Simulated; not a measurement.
# CoGa5U, PBE: a self-consistent calculation at fixed positions

Program: an electronic-structure code (development build), plane waves with its own PAW datasets. The cell matches entry 1524451 of the Crystallography Open Database, at 1.024 times its volume per atom.

## Input

Lengths are in Å, energies in eV and positions fractional. Keys for the starting density, mixing and convergence are left out.

```yaml
crystal:
  lattice:
    - [4.26894162, 0.0, 0.0]
    - [0.0, 4.26894162, 0.0]
    - [0.0, 0.0, 6.78059953]
  atoms:
    - { symbol: Co, position: [0.0, 0.0, 0.5] }
    - { symbol: Ga, position: [0.5, 0.5, 0.0] }
    - { symbol: U, position: [0.0, 0.0, 0.0] }
    - { symbol: Ga, position: [0.0, 0.5, 0.3082] }
    - { symbol: Ga, position: [0.5, 0.0, 0.3082] }
    - { symbol: Ga, position: [0.0, 0.5, 0.6918] }
    - { symbol: Ga, position: [0.5, 0.0, 0.6918] }
kpoints:
  mp_grid: { grid: [4, 4, 3], shift: [0.0, 0.0, 0.0] }
magnetization:
  spin_polarized: true
scf:
  occupations: { method: tetrahedron }
hamiltonian:
  pseudopotentials: { kind: paw }
  xc: pbe
basis:
  ecutwfc: 420
```

## Result

- Free energy: -38134.0535 eV per cell, -5447.7219 eV per atom (its zero depends on the PAW datasets)
- Valence electrons: 96
- k-points at the start of the run: 12
- Spin: collinear, with every site's spin moment under 0.01 μB

Electrons near each atom are the smooth valence density's integral over a sphere (radii in Å: Co 1.39, Ga 1.40, U 1.40). The spheres may overlap, only waves up to 11 Å⁻¹ are summed, and the values aren't ionic charges.

| Atom | Electrons |
|---|---|
| Co 1 | 16.94 |
| Ga 2 | 12.04 |
| U 3 | 10.92 |
| Ga 4 | 12.17 |
| Ga 5 | 12.17 |
| Ga 6 | 12.17 |
| Ga 7 | 12.17 |

Long-wave Fourier components of the smooth valence density, as the integral over the cell of the density times exp(-iG·r), in electrons:

| h k l | d, Å | Re | Im |
|---|---|---|---|
| 0 0 1 | 6.781 | -9.60 | 0.00 |
| 0 1 0 | 4.269 | 12.5 | 0.00 |
| 1 0 0 | 4.269 | 12.5 | 0.00 |
| 0 1 1 | 3.613 | -16.7 | 0.00 |
| 0 1 -1 | 3.613 | -16.7 | 0.00 |
| 1 0 1 | 3.613 | -16.7 | 0.00 |
| 1 0 -1 | 3.613 | -16.7 | 0.00 |
| 0 0 2 | 3.390 | 0.86 | 0.00 |
| 1 1 0 | 3.019 | -9.33 | 0.00 |
| 1 -1 0 | 3.019 | -9.33 | 0.00 |
| 1 1 1 | 2.758 | 13.5 | 0.00 |
| 1 1 -1 | 2.758 | 13.5 | 0.00 |
| 1 -1 1 | 2.758 | 13.5 | 0.00 |
| 1 -1 -1 | 2.758 | 13.5 | 0.00 |

This state isn't known to be the ground state. An open f shell has many self-consistent states, and a run often ends in a higher one.
